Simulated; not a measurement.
# ZnAs, a composed functional: a self-consistent calculation at fixed positions

Program: an electronic-structure code (development build), plane waves with its own PAW datasets. The cell is a known structure type with other elements put in, then strained and with its atoms displaced. It was generated, and needn't be a real material.

## Input

Lengths are in Å, energies in eV and positions fractional. Keys for the starting density, mixing and convergence are left out.

```yaml
crystal:
  lattice:
    - [0.002401, 2.730003, 2.729281]
    - [2.698784, -0.002629, 2.734311]
    - [2.675662, 2.711912, 0.020493]
  atoms:
    - { symbol: Zn, position: [0.498109, 0.4947, 0.495056] }
    - { symbol: As, position: [0.976129, 0.928993, 0.124271] }
kpoints:
  mp_grid: { grid: [6, 6, 6], shift: [0.5, 0.0, 0.5] }
magnetization:
  spin_polarized: false
scf:
  occupations: { method: fermi_dirac }
  lower_state_search: "off"
hamiltonian:
  pseudopotentials: { kind: paw }
  xc:
    exchange: { pbe: { weight: 1.0, kappa: 0.476, mu: 0.1127 } }
    correlation: lda
basis:
  ecutwfc: 420
```

## Result

- Free energy: -8136.7617 eV per cell, -4068.3808 eV per atom (its zero depends on the PAW datasets)
- Energy extrapolated to zero smearing: -8136.7445 eV per cell
- Valence electrons: 27
- k-points at the start of the run: 108
- Spin: not polarised

Electrons near each atom are the smooth valence density's integral over a sphere (radii in Å: Zn 1.40, As 1.40). The spheres may overlap, only waves up to 11 Å⁻¹ are summed, and the values aren't ionic charges.

| Atom | Electrons |
|---|---|
| Zn 1 | 11.26 |
| As 2 | 13.98 |

Long-wave Fourier components of the smooth valence density, as its integral over the cell times exp(-iG·r), in electrons:

| h k l | d, Å | Re | Im |
|---|---|---|---|
| 0 1 0 | 3.141 | 0.72 | 4.20 |
| 1 1 1 | 3.137 | 1.58 | -2.57 |
| 1 0 0 | 3.133 | 1.61 | 1.45 |
| 0 0 1 | 3.105 | -1.29 | -7.54 |
| 1 0 1 | 2.722 | 15.5 | -5.15 |
| 1 1 0 | 2.721 | 15.7 | 5.58 |
| 0 1 1 | 2.686 | 16.6 | -2.51 |
| 2 1 1 | 1.930 | 13.0 | 0.31 |
| 1 2 1 | 1.921 | 12.7 | 2.44 |
| 1 -1 0 | 1.919 | 12.7 | -2.12 |
| 0 1 -1 | 1.919 | 8.49 | 6.44 |
| 1 1 2 | 1.905 | 9.96 | -4.91 |
| 1 0 -1 | 1.903 | 10.2 | 5.30 |
| 2 2 1 | 1.645 | -0.04 | 1.58 |

This state isn't known to be the ground state.
